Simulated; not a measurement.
# RbF2H, r2SCAN: a self-consistent calculation at fixed positions

Program: an electronic-structure code (development build), plane waves with its own PAW datasets. The cell is a known structure type with other elements put in, at an estimated volume, with no exact symmetry. It was generated, and needn't be a real material.

## Input

Lengths are in Å, energies in eV and positions fractional. Keys for the starting density, mixing and convergence are left out.

```yaml
crystal:
  lattice:
    - [0.00413696, -2.11654486, 3.30623291]
    - [1.34544109, -1.60797943, -3.29215476]
    - [5.80865123, -0.01276809, -0.00082818]
  atoms:
    - { symbol: Rb, position: [0.973931, 0.957674, 0.97563] }
    - { symbol: F, position: [0.609222, 0.161648, 0.277738] }
    - { symbol: F, position: [0.374583, 0.820651, 0.760048] }
    - { symbol: H, position: [0.51749, 0.962511, 0.506627] }
kpoints:
  mp_grid: { grid: [5, 6, 4], shift: [0.5, 0.0, 0.5] }
magnetization:
  spin_polarized: false
scf:
  occupations: { method: fermi_dirac }
  lower_state_search: "off"
hamiltonian:
  pseudopotentials: { kind: paw }
  xc: r2scan
basis:
  ecutwfc: 500
```

## Result

- Free energy: -4916.2696 eV per cell, -1229.0674 eV per atom (its zero depends on the PAW datasets)
- Energy extrapolated to zero smearing: -4916.2696 eV per cell
- Valence electrons: 24
- k-points at the start of the run: 60
- Spin: not polarised

Electrons near each atom are the smooth valence density's integral over a sphere (radii in Å: Rb 1.40, F 0.96, H 0.66). The spheres may overlap, only waves up to 11 Å⁻¹ are summed, and the values aren't ionic charges.

| Atom | Electrons |
|---|---|
| Rb 1 | 7.55 |
| F 2 | 6.73 |
| F 3 | 6.74 |
| H 4 | 0.59 |

Long-wave Fourier components of the smooth valence density, as the integral over the cell of the density times exp(-iG·r), in electrons:

| h k l | d, Å | Re | Im |
|---|---|---|---|
| 0 0 1 | 5.331 | 5.25 | 1.15 |
| 1 0 0 | 3.351 | -4.40 | 0.37 |
| 0 1 1 | 3.337 | -6.63 | 2.52 |
| 1 -1 0 | 3.298 | -6.73 | -0.25 |
| 1 0 1 | 3.148 | 12.8 | 0.76 |
| 0 1 0 | 3.127 | 10.2 | 1.58 |
| 1 -1 -1 | 3.119 | 9.01 | -0.69 |
| 0 0 2 | 2.665 | -6.28 | 3.47 |
| 1 0 -1 | 2.603 | -2.53 | -1.04 |
| 0 1 2 | 2.602 | -0.53 | 2.55 |
| 1 -1 1 | 2.570 | 0.94 | 0.39 |
| 1 0 2 | 2.337 | 8.22 | 0.17 |
| 1 -1 -2 | 2.331 | 10.4 | 0.91 |
| 0 1 -1 | 2.324 | 10.2 | 1.61 |

This state isn't known to be the ground state.
